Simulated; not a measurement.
# S2KSm, r2SCAN: a self-consistent calculation at fixed positions

Program: an electronic-structure code (development build), plane waves with its own PAW datasets. The cell is a crystal's, with a point defect. It was generated, and needn't be a real material.

## Input

Lengths are in Å, energies in eV and positions fractional. Keys for the starting density, mixing and convergence are left out.

```yaml
crystal:
  lattice:
    - [3.809015, 0.060488, -0.030418]
    - [-1.852124, 3.441282, 0.029098]
    - [-0.094222, -2.283081, 7.687682]
  atoms:
    - { symbol: S, position: [0.276592, 0.541771, 0.838261] }
    - { symbol: S, position: [0.729932, 0.444937, 0.16215] }
    - { symbol: K, position: [0.480967, 0.986881, 0.489039] }
    - { symbol: Sm, position: [0.999103, 0.002251, 0.003465] }
kpoints:
  mp_grid: { grid: [5, 5, 3], shift: [0.5, 0.5, 0.5] }
magnetization:
  spin_polarized: false
scf:
  occupations: { method: gaussian, width: 0.0361 }
  lower_state_search: standard
hamiltonian:
  pseudopotentials: { kind: paw }
  xc: r2scan
basis:
  ecutwfc: 500
```

## Result

- Free energy: -11613.9666 eV per cell, -2903.4917 eV per atom (its zero depends on the PAW datasets)
- Energy extrapolated to zero smearing: -11613.9655 eV per cell
- Valence electrons: 37
- k-points at the start of the run: 38
- Spin: not polarised

Electrons near each atom are the smooth valence density's integral over a sphere (radii in Å: S 1.32, K 1.40, Sm 1.40). The spheres may overlap, only waves up to 11 Å⁻¹ are summed, and the values aren't ionic charges.

| Atom | Electrons |
|---|---|
| S 1 | 5.52 |
| S 2 | 5.56 |
| K 3 | 7.81 |
| Sm 4 | 13.98 |

Long-wave Fourier components of the smooth valence density, as its integral over the cell times exp(-iG·r), in electrons:

| h k l | d, Å | Re | Im |
|---|---|---|---|
| 0 0 1 | 7.696 | 12.1 | -0.85 |
| 0 0 2 | 3.848 | 13.1 | 0.37 |
| 0 1 -1 | 3.427 | 2.45 | -0.08 |
| 1 0 0 | 3.342 | 3.08 | -0.58 |
| 0 1 0 | 3.331 | 8.90 | 0.06 |
| 1 -1 0 | 3.270 | 2.89 | 0.04 |
| 1 0 -1 | 3.255 | 9.05 | 0.64 |
| 1 -1 1 | 3.154 | 8.91 | 0.90 |
| 0 1 -2 | 2.963 | 17.3 | 0.15 |
| 1 0 1 | 2.906 | 17.2 | 0.69 |
| 1 -1 -1 | 2.884 | 17.0 | -0.04 |
| 0 1 1 | 2.785 | -0.12 | -1.13 |
| 1 0 -2 | 2.742 | -0.40 | 0.53 |
| 1 -1 2 | 2.660 | -0.16 | -0.73 |

This state isn't known to be the ground state.
